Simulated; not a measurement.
# B2N3Ce3Ni2, PBE: a self-consistent calculation at fixed positions

Program: an electronic-structure code (development build), plane waves with its own PAW datasets. The cell is strained, with displaced atoms. It was generated, and needn't be a real material.

## Input

Lengths are in Å, energies in eV and positions fractional. Keys for the starting density, mixing and convergence are left out.

```yaml
crystal:
  lattice:
    - [-0.034579, 3.606616, 0.031453]
    - [3.611618, -0.034579, -0.007818]
    - [1.810656, 1.69696, -10.485497]
  atoms:
    - { symbol: B, position: [0.205451, 0.189912, 0.60756] }
    - { symbol: B, position: [0.803677, 0.800954, 0.405211] }
    - { symbol: "N", position: [0.115929, 0.1065, 0.768251] }
    - { symbol: "N", position: [0.877247, 0.880689, 0.223256] }
    - { symbol: Ce, position: [0.389065, 0.375862, 0.2568], spin: 1.0 }
    - { symbol: Ce, position: [0.634367, 0.614267, 0.748089], spin: 1.0 }
    - { symbol: "N", position: [0.478355, 0.523948, 0.990842] }
    - { symbol: Ce, position: [0.96696, 0.02172, 0.001226], spin: 1.0 }
    - { symbol: Ni, position: [0.241691, 0.738973, 0.506574], spin: 2.0 }
    - { symbol: Ni, position: [0.750767, 0.259697, 0.499344], spin: 2.0 }
kpoints:
  mp_grid: { grid: [5, 5, 2], shift: [0.5, 0.5, 0.5] }
magnetization:
  spin_polarized: true
scf:
  occupations: { method: fermi_dirac, width: 0.0762 }
hamiltonian:
  pseudopotentials: { kind: paw }
  xc: pbe
basis:
  ecutwfc: 420
```

## Result

- Free energy: -32879.9416 eV per cell, -3287.9942 eV per atom (its zero depends on the PAW datasets)
- Energy extrapolated to zero smearing: -32879.8189 eV per cell
- Valence electrons: 93
- k-points at the start of the run: 25
- Spin: collinear
- Total spin moment of the cell: about 0.7 μB

Electrons near each atom are the smooth valence density's integral over a sphere (radii in Å: B 1.15, N 1.02, Ce 1.40, Ni 1.38). The spheres may overlap, only waves up to 11 Å⁻¹ are summed, and the values aren't ionic charges. The spin moments are the program's own, from other spheres that don't overlap.

| Atom | Electrons | Spin moment, μB |
|---|---|---|
| B 1 | 3.01 | 0.00 |
| B 2 | 2.87 | 0.00 |
| N 3 | 4.87 | -0.01 |
| N 4 | 4.81 | -0.01 |
| Ce 5 | 9.38 | 0.31 |
| Ce 6 | 9.42 | 0.20 |
| N 7 | 4.73 | -0.01 |
| Ce 8 | 9.44 | 0.09 |
| Ni 9 | 18.17 | 0.02 |
| Ni 10 | 18.17 | 0.02 |

Long-wave Fourier components of the smooth valence density, as its integral over the cell times exp(-iG·r), in electrons:

| h k l | d, Å | Re | Im |
|---|---|---|---|
| 0 0 1 | 10.496 | -23.0 | 1.08 |
| 0 0 2 | 5.248 | 21.4 | -0.85 |
| 1 0 0 | 3.564 | 0.98 | 1.43 |
| 0 1 1 | 3.561 | 2.16 | -0.25 |
| 0 1 0 | 3.556 | -1.55 | -0.20 |
| 1 0 1 | 3.544 | 0.93 | 1.32 |
| 0 0 3 | 3.499 | -20.5 | 1.73 |
| 1 0 -1 | 3.228 | 0.73 | 0.32 |
| 0 1 2 | 3.214 | 2.45 | -0.87 |
| 0 1 -1 | 3.204 | 4.78 | 0.28 |
| 1 0 2 | 3.183 | 2.50 | -0.76 |
| 1 0 -2 | 2.759 | 4.36 | 0.99 |
| 0 1 3 | 2.743 | 1.79 | -1.68 |
| 0 1 -2 | 2.732 | -0.40 | 0.91 |

This state isn't known to be the ground state. An open f shell has many self-consistent states, and a run often ends in a higher one.
